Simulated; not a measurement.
# Al4La2, r2SCAN: a self-consistent calculation at fixed positions

Program: an electronic-structure code (development build), plane waves with its own PAW datasets. The cell is a known structure type with other elements put in, at an estimated volume. It was generated, and needn't be a real material.

## Input

Lengths are in Å, energies in eV and positions fractional. Keys for the starting density, mixing and convergence are left out.

```yaml
crystal:
  lattice:
    - [0.0, 4.086408, 4.086408]
    - [4.086408, 0.0, 4.086408]
    - [4.086408, 4.086408, 0.0]
  atoms:
    - { symbol: Al, position: [0.625, 0.625, 0.625] }
    - { symbol: Al, position: [0.125, 0.625, 0.625] }
    - { symbol: Al, position: [0.625, 0.625, 0.125] }
    - { symbol: Al, position: [0.625, 0.125, 0.625] }
    - { symbol: La, position: [0.0, 0.0, 0.0] }
    - { symbol: La, position: [0.25, 0.25, 0.25] }
kpoints:
  mp_grid: { grid: [4, 4, 4], shift: [0.0, 0.0, 0.0] }
magnetization:
  spin_polarized: false
scf:
  occupations: { method: fermi_dirac }
  lower_state_search: "off"
hamiltonian:
  pseudopotentials: { kind: paw }
  xc: r2scan
basis:
  ecutwfc: 500
```

## Result

- Free energy: -14694.3181 eV per cell, -2449.0530 eV per atom (its zero depends on the PAW datasets)
- Energy extrapolated to zero smearing: -14694.2559 eV per cell
- Valence electrons: 34
- k-points at the start of the run: 8
- Spin: not polarised

Electrons near each atom are the smooth valence density's integral over a sphere (radii in Å: Al 1.40, La 1.40). The spheres may overlap, only waves up to 11 Å⁻¹ are summed, and the values aren't ionic charges.

| Atom | Electrons |
|---|---|
| Al 1 | 2.02 |
| Al 2 | 2.02 |
| Al 3 | 2.02 |
| Al 4 | 2.02 |
| La 5 | 8.27 |
| La 6 | 8.27 |

Long-wave Fourier components of the smooth valence density, as its integral over the cell times exp(-iG·r), in electrons:

| h k l | d, Å | Re | Im |
|---|---|---|---|
| 0 0 1 | 4.719 | 4.72 | -4.72 |
| 0 1 0 | 4.719 | 4.72 | -4.72 |
| 1 0 0 | 4.719 | 4.72 | -4.72 |
| 1 1 1 | 4.719 | 4.72 | 4.72 |
| 0 1 -1 | 2.889 | 7.28 | 0.00 |
| 1 0 -1 | 2.889 | 7.28 | 0.00 |
| 1 1 2 | 2.889 | 7.28 | 0.00 |
| 1 2 1 | 2.889 | 7.28 | 0.00 |
| 1 -1 0 | 2.889 | 7.28 | 0.00 |
| 2 1 1 | 2.889 | 7.28 | 0.00 |
| 0 1 2 | 2.464 | 2.80 | 2.80 |
| 0 2 1 | 2.464 | 2.80 | 2.80 |
| 1 0 2 | 2.464 | 2.80 | 2.80 |
| 1 1 -1 | 2.464 | 2.80 | -2.80 |

This state isn't known to be the ground state.
